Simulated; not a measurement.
# P2, r2SCAN: a self-consistent calculation at fixed positions

Program: an electronic-structure code (development build), plane waves with its own PAW datasets. The system is an isolated atom, molecule or cluster in a periodic box.

## Input

Lengths are in Å, energies in eV and positions fractional. Keys for the starting density, mixing and convergence are left out.

```yaml
crystal:
  lattice:
    - [12.396794, 0.0, 0.0]
    - [0.0, 12.396794, 0.0]
    - [0.0, 0.0, 12.396794]
  atoms:
    - { symbol: P, position: [0.5, 0.5, 0.363734085], spin: 1.0 }
    - { symbol: P, position: [0.5, 0.5, 0.636265915], spin: -1.0 }
kpoints:
  mp_grid: { grid: [1, 1, 1], shift: [0.0, 0.0, 0.0] }
magnetization:
  spin_polarized: true
scf:
  occupations: { method: fermi_dirac, width: 0.0268 }
hamiltonian:
  pseudopotentials: { kind: paw }
  xc: r2scan
basis:
  ecutwfc: 500
```

## Result

- Free energy: -1511.9203 eV per cell, -755.9601 eV per atom (its zero depends on the PAW datasets)
- Energy extrapolated to zero smearing: -1511.9203 eV per cell
- Valence electrons: 10
- k-points at the start of the run: 1
- Spin: collinear
- Total spin moment of the cell: about 0.0 μB

Electrons near each atom are the smooth valence density's integral over a sphere (radii in Å: P 1.39). The spheres may overlap, only waves up to 11 Å⁻¹ are summed, and the values aren't ionic charges. The spin moments are the program's own, from other spheres that don't overlap.

| Atom | Electrons | Spin moment, μB |
|---|---|---|
| P 1 | 3.72 | 2.15 |
| P 2 | 3.72 | -2.15 |

Long-wave Fourier components of the smooth valence density, as its integral over the cell times exp(-iG·r), in electrons:

| h k l | d, Å | Re | Im |
|---|---|---|---|
| 0 0 1 | 12.397 | -6.15 | 0.00 |
| 0 1 0 | 12.397 | -9.36 | 0.00 |
| 1 0 0 | 12.397 | -9.36 | 0.00 |
| 0 1 1 | 8.766 | 5.76 | 0.00 |
| 0 1 -1 | 8.766 | 5.76 | 0.00 |
| 1 0 1 | 8.766 | 5.76 | 0.00 |
| 1 0 -1 | 8.766 | 5.76 | 0.00 |
| 1 1 0 | 8.766 | 8.77 | 0.00 |
| 1 -1 0 | 8.766 | 8.77 | 0.00 |
| 1 1 1 | 7.157 | -5.40 | 0.00 |
| 1 1 -1 | 7.157 | -5.40 | 0.00 |
| 1 -1 1 | 7.157 | -5.40 | 0.00 |
| 1 -1 -1 | 7.157 | -5.40 | 0.00 |
| 0 0 2 | 6.198 | -1.04 | 0.00 |

This state isn't known to be the ground state.
